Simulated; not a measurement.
# LaN, PBE: a self-consistent calculation at fixed positions

Program: an electronic-structure code (development build), plane waves with its own PAW datasets. The cell is a known structure type with other elements put in, then strained and with its atoms displaced. It was generated, and needn't be a real material.

## Input

Lengths are in Å, energies in eV and positions fractional. Keys for the starting density, mixing and convergence are left out.

```yaml
crystal:
  lattice:
    - [0.075604, 2.629381, 2.741522]
    - [2.679451, 0.066483, 2.750643]
    - [2.645435, 2.604486, 0.100499]
  atoms:
    - { symbol: La, position: [0.983545, 0.981581, 0.105878] }
    - { symbol: "N", position: [0.526693, 0.548826, 0.418351] }
kpoints:
  mp_grid: { grid: [6, 6, 6], shift: [0.0, 0.0, 0.0] }
magnetization:
  spin_polarized: false
scf:
  occupations: { method: fermi_dirac }
  lower_state_search: "off"
hamiltonian:
  pseudopotentials: { kind: paw }
  xc: pbe
basis:
  ecutwfc: 420
```

## Result

- Free energy: -6636.4644 eV per cell, -3318.2322 eV per atom (its zero depends on the PAW datasets)
- Energy extrapolated to zero smearing: -6636.4643 eV per cell
- Valence electrons: 16
- k-points at the start of the run: 112
- Spin: not polarised

Electrons near each atom are the smooth valence density's integral over a sphere (radii in Å: La 1.40, N 1.02). The spheres may overlap, only waves up to 11 Å⁻¹ are summed, and the values aren't ionic charges.

| Atom | Electrons |
|---|---|
| La 1 | 8.43 |
| N 2 | 4.82 |

Long-wave Fourier components of the smooth valence density, as its integral over the cell times exp(-iG·r), in electrons:

| h k l | d, Å | Re | Im |
|---|---|---|---|
| 1 1 1 | 3.133 | 0.27 | -2.03 |
| 0 1 0 | 3.029 | 0.71 | 1.56 |
| 1 0 0 | 3.017 | 0.58 | 1.02 |
| 0 0 1 | 2.981 | 0.11 | -4.26 |
| 1 1 0 | 2.693 | 6.14 | -0.77 |
| 0 1 1 | 2.623 | 5.76 | -0.98 |
| 1 0 1 | 2.582 | 5.46 | -0.54 |
| 1 2 1 | 1.918 | 2.90 | -0.85 |
| 2 1 1 | 1.897 | 2.83 | -0.57 |
| 1 1 2 | 1.854 | 1.90 | 0.03 |
| 1 0 -1 | 1.842 | 2.00 | -0.41 |
| 0 1 -1 | 1.833 | 1.80 | -0.59 |
| 1 -1 0 | 1.827 | 2.53 | 0.23 |
| 2 2 1 | 1.651 | -0.66 | 0.49 |

This state isn't known to be the ground state.
